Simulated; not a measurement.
# Sb2Ag2Mg2, PBEsol: a self-consistent calculation at fixed positions

Program: an electronic-structure code (development build), plane waves with its own PAW datasets. The cell is strained, with displaced atoms. It was generated, and needn't be a real material. It carries a charge of -1 e.

## Input

Lengths are in Å, energies in eV and positions fractional. Keys for the starting density, mixing and convergence are left out.

```yaml
crystal:
  lattice:
    - [4.462289, 0.003521, -0.122402]
    - [0.003521, 4.442148, -0.094745]
    - [-0.190796, -0.147686, 6.904368]
  atoms:
    - { symbol: Sb, position: [0.26545, 0.324162, 0.743936], spin: 0.1667 }
    - { symbol: Sb, position: [0.711553, 0.765612, 0.270985], spin: 0.1667 }
    - { symbol: Ag, position: [0.74195, 0.237391, 0.014134], spin: 0.1667 }
    - { symbol: Ag, position: [0.226245, 0.7441, 0.99029], spin: 0.1667 }
    - { symbol: Mg, position: [0.213836, 0.237931, 0.340273], spin: 0.1667 }
    - { symbol: Mg, position: [0.729515, 0.730954, 0.666044], spin: 0.1667 }
kpoints:
  mp_grid: { grid: [4, 4, 3], shift: [0.5, 0.0, 0.0] }
magnetization:
  spin_polarized: true
scf:
  occupations: { method: fermi_dirac, width: 0.0307 }
hamiltonian:
  pseudopotentials: { kind: paw }
  xc: pbesol
basis:
  ecutwfc: 420
total_charge: -1.0
```

## Result

- Free energy: -31674.2230 eV per cell, -5279.0372 eV per atom (its zero depends on the PAW datasets)
- Energy extrapolated to zero smearing: -31674.2180 eV per cell
- Valence electrons: 89
- k-points at the start of the run: 24
- Spin: collinear, with every site's spin moment under 0.01 μB

Electrons near each atom are the smooth valence density's integral over a sphere (radii in Å: Sb 1.40, Ag 1.40, Mg 1.40). The spheres may overlap, only waves up to 11 Å⁻¹ are summed, and the values aren't ionic charges.

| Atom | Electrons |
|---|---|
| Sb 1 | 13.38 |
| Sb 2 | 13.30 |
| Ag 3 | 18.16 |
| Ag 4 | 18.24 |
| Mg 5 | 8.89 |
| Mg 6 | 8.95 |

Long-wave Fourier components of the smooth valence density, as the integral over the cell of the density times exp(-iG·r), in electrons:

| h k l | d, Å | Re | Im |
|---|---|---|---|
| 0 0 1 | 6.892 | 23.0 | -0.17 |
| 1 0 0 | 4.457 | -1.56 | 0.02 |
| 0 1 0 | 4.439 | -3.76 | 1.18 |
| 1 0 -1 | 3.840 | -8.51 | 0.02 |
| 0 1 -1 | 3.807 | -3.68 | 6.54 |
| 0 1 1 | 3.662 | 5.09 | -7.75 |
| 1 0 1 | 3.652 | 10.9 | -1.29 |
| 0 0 2 | 3.446 | 1.02 | 1.34 |
| 1 -1 0 | 3.146 | 5.64 | 6.49 |
| 1 1 0 | 3.145 | -5.01 | 3.79 |
| 1 1 -1 | 2.939 | 39.0 | 5.26 |
| 1 -1 -1 | 2.871 | -33.5 | -2.64 |
| 1 -1 1 | 2.852 | -32.0 | -1.54 |
| 1 0 -2 | 2.802 | -8.99 | -2.06 |

This state isn't known to be the ground state.
